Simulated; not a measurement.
# Cu2Sc2O4, r2SCAN: a self-consistent calculation at fixed positions

Program: an electronic-structure code (development build), plane waves with its own PAW datasets. The cell matches entry 4000168 of the Crystallography Open Database, at 0.999 times its volume per atom.

## Input

Lengths are in Å, energies in eV and positions fractional. Keys for the starting density, mixing and convergence are left out.

```yaml
crystal:
  lattice:
    - [3.24581307, 0.0, 0.0]
    - [-1.62290653, 2.81095888, 0.0]
    - [0.0, 0.0, 11.43111549]
  atoms:
    - { symbol: Cu, position: [0.3333, 0.6667, 0.25] }
    - { symbol: Cu, position: [0.6666, 0.3333, 0.75] }
    - { symbol: Sc, position: [0.0, 0.0, 0.0] }
    - { symbol: Sc, position: [0.0, 0.0, 0.5] }
    - { symbol: O, position: [0.3333, 0.6667, 0.09] }
    - { symbol: O, position: [0.6666, 0.3333, 0.59] }
    - { symbol: O, position: [0.3333, 0.6667, 0.41] }
    - { symbol: O, position: [0.6667, 0.3334, 0.91] }
kpoints:
  mp_grid: { grid: [6, 6, 2], shift: [0.0, 0.0, 0.0] }
magnetization:
  spin_polarized: false
scf:
  occupations: { method: fermi_dirac }
hamiltonian:
  pseudopotentials: { kind: paw }
  xc: r2scan
basis:
  ecutwfc: 500
```

## Result

- Free energy: -19828.3306 eV per cell, -2478.5413 eV per atom (its zero depends on the PAW datasets)
- Energy extrapolated to zero smearing: -19828.3306 eV per cell
- Valence electrons: 84
- k-points at the start of the run: 40
- Spin: not polarised

Electrons near each atom are the smooth valence density's integral over a sphere (radii in Å: Cu 1.40, Sc 1.40, O 0.95). The spheres may overlap, only waves up to 11 Å⁻¹ are summed, and the values aren't ionic charges.

| Atom | Electrons |
|---|---|
| Cu 1 | 19.01 |
| Cu 2 | 19.01 |
| Sc 3 | 9.84 |
| Sc 4 | 9.83 |
| O 5 | 5.80 |
| O 6 | 5.80 |
| O 7 | 5.80 |
| O 8 | 5.80 |

Long-wave Fourier components of the smooth valence density, as its integral over the cell times exp(-iG·r), in electrons:

| h k l | d, Å | Re | Im |
|---|---|---|---|
| 0 0 2 | 5.716 | -7.28 | 0.00 |
| 0 0 4 | 2.858 | 29.5 | 0.00 |
| 0 1 0 | 2.811 | -11.0 | 0.00 |
| 1 0 0 | 2.811 | -11.0 | -0.01 |
| 1 -1 0 | 2.811 | -11.0 | -0.01 |
| 0 1 1 | 2.730 | 31.9 | 0.00 |
| 0 1 -1 | 2.730 | -31.9 | 0.00 |
| 1 0 1 | 2.730 | -31.9 | -0.01 |
| 1 0 -1 | 2.730 | 31.9 | 0.01 |
| 1 -1 1 | 2.730 | 31.9 | 0.01 |
| 1 -1 -1 | 2.730 | -31.9 | -0.01 |
| 0 1 2 | 2.522 | 20.6 | 0.00 |
| 0 1 -2 | 2.522 | 20.6 | 0.00 |
| 1 0 2 | 2.522 | 20.6 | 0.01 |

This state isn't known to be the ground state.
